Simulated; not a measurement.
# HfSn2Er2, PBE: a self-consistent calculation at fixed positions

Program: an electronic-structure code (development build), plane waves with its own PAW datasets. The cell is a known structure type with other elements put in, then strained and with its atoms displaced. It was generated, and needn't be a real material.

## Input

Lengths are in Å, energies in eV and positions fractional. Keys for the starting density, mixing and convergence are left out.

```yaml
crystal:
  lattice:
    - [-0.012445, 4.669157, 0.048229]
    - [4.619097, -0.012445, -0.028494]
    - [2.335892, 2.273233, -5.286136]
  atoms:
    - { symbol: Hf, position: [0.010107, 0.998977, 0.001129] }
    - { symbol: Sn, position: [0.368418, 0.371823, 0.268271] }
    - { symbol: Sn, position: [0.630925, 0.637288, 0.749046] }
    - { symbol: Er, position: [0.751706, 0.246635, 0.489259] }
    - { symbol: Er, position: [0.24336, 0.768488, 0.505359] }
kpoints:
  mp_grid: { grid: [4, 4, 4], shift: [0.5, 0.5, 0.0] }
magnetization:
  spin_polarized: false
scf:
  occupations: { method: fermi_dirac }
  lower_state_search: "off"
hamiltonian:
  pseudopotentials: { kind: paw }
  xc: pbe
basis:
  ecutwfc: 420
```

## Result

- Free energy: -51937.6531 eV per cell, -10387.5306 eV per atom (its zero depends on the PAW datasets)
- Energy extrapolated to zero smearing: -51937.1815 eV per cell
- Valence electrons: 98
- k-points at the start of the run: 32
- Spin: not polarised

Electrons near each atom are the smooth valence density's integral over a sphere (radii in Å: Hf 1.40, Sn 1.40, Er 1.40). The spheres may overlap, only waves up to 11 Å⁻¹ are summed, and the values aren't ionic charges.

| Atom | Electrons |
|---|---|
| Hf 1 | 23.63 |
| Sn 2 | 12.78 |
| Sn 3 | 12.69 |
| Er 4 | 20.52 |
| Er 5 | 20.52 |

Long-wave Fourier components of the smooth valence density, as its integral over the cell times exp(-iG·r), in electrons:

| h k l | d, Å | Re | Im |
|---|---|---|---|
| 0 0 1 | 5.295 | -16.8 | -0.72 |
| 1 0 0 | 4.305 | 7.50 | -1.34 |
| 0 1 1 | 4.253 | 2.06 | 1.33 |
| 1 0 1 | 4.239 | 7.16 | -0.68 |
| 0 1 0 | 4.215 | 9.17 | 0.42 |
| 1 -1 0 | 3.292 | 5.27 | -2.69 |
| 1 1 1 | 3.275 | 5.13 | -2.14 |
| 1 0 -1 | 2.844 | 26.5 | -0.26 |
| 1 -1 -1 | 2.825 | 43.3 | 0.17 |
| 0 1 2 | 2.821 | 32.8 | -1.81 |
| 1 1 0 | 2.792 | 42.7 | -1.77 |
| 0 1 -1 | 2.788 | 27.8 | 0.56 |
| 1 0 2 | 2.788 | 25.8 | -2.63 |
| 1 1 2 | 2.778 | 43.1 | -1.04 |

This state isn't known to be the ground state.
